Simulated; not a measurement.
# Li2Tm2F8, r2SCAN: a self-consistent calculation at fixed positions

Program: an electronic-structure code (development build), plane waves with its own PAW datasets. The cell is a known structure type with other elements put in, at an estimated volume. It was generated, and needn't be a real material.

## Input

Lengths are in Å, energies in eV and positions fractional. Keys for the starting density, mixing and convergence are left out.

```yaml
crystal:
  lattice:
    - [0.0, 4.866937, 0.0]
    - [4.866937, 0.0, 0.0]
    - [2.433469, 2.433469, -5.155092]
  atoms:
    - { symbol: Li, position: [0.375, 0.125, 0.75] }
    - { symbol: Li, position: [0.625, 0.875, 0.25] }
    - { symbol: Tm, position: [0.875, 0.625, 0.75] }
    - { symbol: Tm, position: [0.125, 0.375, 0.25] }
    - { symbol: F, position: [0.1213, 0.7606, 0.92] }
    - { symbol: F, position: [0.2606, 0.9587, 0.42] }
    - { symbol: F, position: [0.4587, 0.3194, 0.92] }
    - { symbol: F, position: [0.8194, 0.6213, 0.42] }
    - { symbol: F, position: [0.8787, 0.2394, 0.08] }
    - { symbol: F, position: [0.7394, 0.0413, 0.58] }
    - { symbol: F, position: [0.5413, 0.6806, 0.08] }
    - { symbol: F, position: [0.1806, 0.3787, 0.58] }
kpoints:
  mp_grid: { grid: [4, 4, 4], shift: [0.0, 0.0, 0.0] }
magnetization:
  spin_polarized: false
scf:
  occupations: { method: fermi_dirac }
  lower_state_search: standard
hamiltonian:
  pseudopotentials: { kind: paw }
  xc: r2scan
basis:
  ecutwfc: 500
```

## Result

- Free energy: -32753.0415 eV per cell, -2729.4201 eV per atom (its zero depends on the PAW datasets)
- Energy extrapolated to zero smearing: -32752.6668 eV per cell
- Valence electrons: 108
- k-points at the start of the run: 36 (the crystal's symmetry wasn't imposed)
- Spin: not polarised

Electrons near each atom are the smooth valence density's integral over a sphere (radii in Å: Li 1.40, Tm 1.40, F 0.96). The spheres may overlap, only waves up to 11 Å⁻¹ are summed, and the values aren't ionic charges.

| Atom | Electrons |
|---|---|
| Li 1 | 4.56 |
| Li 2 | 4.56 |
| Tm 3 | 21.22 |
| Tm 4 | 21.22 |
| F 5 | 6.84 |
| F 6 | 6.84 |
| F 7 | 6.84 |
| F 8 | 6.84 |
| F 9 | 6.84 |
| F 10 | 6.84 |
| F 11 | 6.84 |
| F 12 | 6.84 |

Long-wave Fourier components of the smooth valence density, as its integral over the cell times exp(-iG·r), in electrons:

| h k l | d, Å | Re | Im |
|---|---|---|---|
| 0 1 1 | 4.401 | -24.5 | 0.00 |
| 1 0 1 | 4.401 | -24.5 | 0.00 |
| 0 1 0 | 4.401 | -24.5 | 0.00 |
| 1 0 0 | 4.401 | 24.5 | 0.00 |
| 1 1 2 | 2.862 | 32.2 | 0.00 |
| 1 -1 1 | 2.862 | 32.3 | 0.00 |
| 1 -1 -1 | 2.862 | -32.3 | 0.00 |
| 1 1 0 | 2.862 | -32.2 | 0.00 |
| 0 1 2 | 2.807 | 8.67 | 0.00 |
| 1 0 2 | 2.807 | -8.66 | 0.00 |
| 0 1 -1 | 2.807 | 8.67 | 0.00 |
| 1 0 -1 | 2.807 | 8.66 | 0.00 |
| 0 0 2 | 2.578 | -10.2 | 0.00 |
| 0 2 1 | 2.433 | 2.48 | 0.00 |

This state isn't known to be the ground state.
